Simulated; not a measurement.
# F16Ag4Na4, a composed functional: a self-consistent calculation at fixed positions

Program: an electronic-structure code (development build), plane waves with its own PAW datasets. The cell is a slab in vacuum. It was generated, and needn't be a real material.

## Input

Lengths are in Å, energies in eV and positions fractional. Keys for the starting density, mixing and convergence are left out.

```yaml
crystal:
  lattice:
    - [5.616665, 0.0, 0.0]
    - [2.783991, 6.154801, 0.0]
    - [0.0, 0.0, 26.28736837]
  atoms:
    - { symbol: F, position: [0.21509, 0.923279, 0.38354102] }
    - { symbol: F, position: [0.931223, 0.416034, 0.57212748] }
    - { symbol: F, position: [0.219199, 0.172181, 0.47604183] }
    - { symbol: F, position: [0.975815, 0.619651, 0.67665078] }
    - { symbol: F, position: [0.934444, 0.796239, 0.32334922] }
    - { symbol: F, position: [0.686304, 0.249395, 0.51670916] }
    - { symbol: F, position: [0.688378, 0.005582, 0.42212407] }
    - { symbol: F, position: [0.372718, 0.45755, 0.60919427] }
    - { symbol: F, position: [0.455661, 0.386354, 0.36375258] }
    - { symbol: F, position: [0.209189, 0.826866, 0.54957441] }
    - { symbol: F, position: [0.518329, 0.614798, 0.46516322] }
    - { symbol: F, position: [0.273488, 0.03609, 0.65567604] }
    - { symbol: F, position: [0.000922, 0.595199, 0.43870321] }
    - { symbol: F, position: [0.759302, 0.982226, 0.63428335] }
    - { symbol: F, position: [0.9509, 0.342437, 0.34316987] }
    - { symbol: F, position: [0.703673, 0.803008, 0.52146537] }
    - { symbol: Ag, position: [0.983993, 0.087484, 0.3268547] }
    - { symbol: Ag, position: [0.68611, 0.516564, 0.52171362] }
    - { symbol: Ag, position: [0.380878, 0.274352, 0.42469151] }
    - { symbol: Ag, position: [0.01093, 0.758634, 0.61785662] }
    - { symbol: Na, position: [0.045343, 0.888211, 0.47285532] }
    - { symbol: Na, position: [0.722066, 0.358431, 0.66004572] }
    - { symbol: Na, position: [0.630623, 0.674757, 0.37424388] }
    - { symbol: Na, position: [0.393192, 0.111462, 0.56534592] }
kpoints:
  mp_grid: { grid: [4, 3, 1], shift: [0.5, 0.0, 0.0] }
magnetization:
  spin_polarized: false
scf:
  occupations: { method: fermi_dirac, width: 0.0494 }
  lower_state_search: "off"
hamiltonian:
  pseudopotentials: { kind: paw }
  xc: { exchange: r2scan, correlation: pbe }
efield:
  axis: 3
  dipole_correction: true
basis:
  ecutwfc: 500
```

## Result

- Free energy: -49313.5323 eV per cell, -2054.7305 eV per atom (its zero depends on the PAW datasets)
- Energy extrapolated to zero smearing: -49313.4724 eV per cell
- Valence electrons: 224
- k-points at the start of the run: 6
- Spin: not polarised

Electrons near each atom are the smooth valence density's integral over a sphere (radii in Å: F 0.96, Ag 1.40, Na 1.40). The spheres may overlap, only waves up to 11 Å⁻¹ are summed, and the values aren't ionic charges.

| Atom | Electrons |
|---|---|
| F 1 | 6.68 |
| F 2 | 6.78 |
| F 3 | 6.71 |
| F 4 | 6.71 |
| F 5 | 6.65 |
| F 6 | 6.78 |
| F 7 | 6.69 |
| F 8 | 6.68 |
| F 9 | 6.72 |
| F 10 | 6.67 |
| F 11 | 6.84 |
| F 12 | 6.56 |
| F 13 | 6.62 |
| F 14 | 6.92 |
| F 15 | 6.85 |
| F 16 | 6.71 |
| Ag 17 | 18.56 |
| Ag 18 | 19.29 |
| Ag 19 | 18.32 |
| Ag 20 | 18.90 |
| Na 21 | 8.34 |
| Na 22 | 8.13 |
| Na 23 | 8.20 |
| Na 24 | 8.18 |

Long-wave Fourier components of the smooth valence density, as the integral over the cell of the density times exp(-iG·r), in electrons:

| h k l | d, Å | Re | Im |
|---|---|---|---|
| 0 0 1 | 26.287 | -173 | -8.66 |
| 0 0 2 | 13.144 | 62.0 | 7.01 |
| 0 0 3 | 8.762 | 25.8 | 2.37 |
| 0 0 4 | 6.572 | -40.2 | -7.36 |
| 0 1 0 | 6.155 | -0.66 | 0.25 |
| 0 1 1 | 5.993 | -9.55 | -12.7 |
| 0 1 -1 | 5.993 | 20.0 | 10.8 |
| 0 1 2 | 5.574 | 6.14 | 12.8 |
| 0 1 -2 | 5.574 | -33.4 | -8.49 |
| 0 0 5 | 5.258 | 1.73 | 1.56 |
| 1 0 0 | 5.117 | 19.4 | 12.0 |
| 1 1 0 | 5.102 | 9.31 | 6.75 |
| 0 1 3 | 5.037 | 2.42 | -1.66 |
| 0 1 -3 | 5.037 | 29.2 | -1.80 |

This state isn't known to be the ground state.
